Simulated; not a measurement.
# NiMn3Ge, r2SCANh: a self-consistent calculation at fixed positions

Program: an electronic-structure code (development build), plane waves with its own PAW datasets. The cell is a known structure type with other elements put in, at an estimated volume. It was generated, and needn't be a real material.

## Input

Lengths are in Å, energies in eV and positions fractional. Keys for the starting density, mixing and convergence are left out.

```yaml
crystal:
  lattice:
    - [4.081706, 0.0, 0.0]
    - [0.0, 4.081706, 0.0]
    - [0.0, 0.0, 4.081706]
  atoms:
    - { symbol: Ni, position: [0.0, 0.0, 0.0] }
    - { symbol: Mn, position: [0.0, 0.5, 0.5] }
    - { symbol: Mn, position: [0.5, 0.0, 0.5] }
    - { symbol: Mn, position: [0.5, 0.5, 0.0] }
    - { symbol: Ge, position: [0.5, 0.5, 0.5] }
kpoints:
  mp_grid: { grid: [3, 3, 3], shift: [0, 0, 0] }
magnetization:
  spin_polarized: false
scf:
  occupations: { method: fermi_dirac, width: 0.0137 }
hamiltonian:
  pseudopotentials: { kind: paw }
  xc: r2scanh
basis:
  ecutwfc: 500
```

## Result

The hybrid ran on the mesh above. Its free energy and density were then corrected to a 5×5×5 mesh, by adding the change that an r2SCAN run showed between the two meshes.

- Free energy: -21844.0382 eV per cell, -4368.8076 eV per atom (its zero depends on the PAW datasets)
- Valence electrons: 77
- k-points at the start of the run: 4
- Spin: not polarised

Electrons near each atom are the smooth valence density's integral over a sphere (radii in Å: Ni 1.38, Mn 1.40, Ge 1.40). The spheres may overlap, only waves up to 11 Å⁻¹ are summed, and the values aren't ionic charges.

| Atom | Electrons |
|---|---|
| Ni 1 | 17.25 |
| Mn 2 | 15.02 |
| Mn 3 | 15.02 |
| Mn 4 | 15.02 |
| Ge 5 | 15.53 |

Long-wave Fourier components of the smooth valence density, as its integral over the cell times exp(-iG·r), in electrons:

| h k l | d, Å | Re | Im |
|---|---|---|---|
| 0 0 1 | 4.082 | -8.06 | 0.00 |
| 0 1 0 | 4.082 | -8.06 | 0.00 |
| 1 0 0 | 4.082 | -8.06 | 0.00 |
| 0 1 1 | 2.886 | 12.7 | 0.00 |
| 0 1 -1 | 2.886 | 12.7 | 0.00 |
| 1 0 1 | 2.886 | 12.7 | 0.00 |
| 1 0 -1 | 2.886 | 12.7 | 0.00 |
| 1 1 0 | 2.886 | 12.7 | 0.00 |
| 1 -1 0 | 2.886 | 12.7 | 0.00 |
| 1 1 1 | 2.357 | 29.6 | 0.00 |
| 1 1 -1 | 2.357 | 29.6 | 0.00 |
| 1 -1 1 | 2.357 | 29.6 | 0.00 |
| 1 -1 -1 | 2.357 | 29.6 | 0.00 |
| 0 0 2 | 2.041 | 41.0 | 0.00 |

This state isn't known to be the ground state.
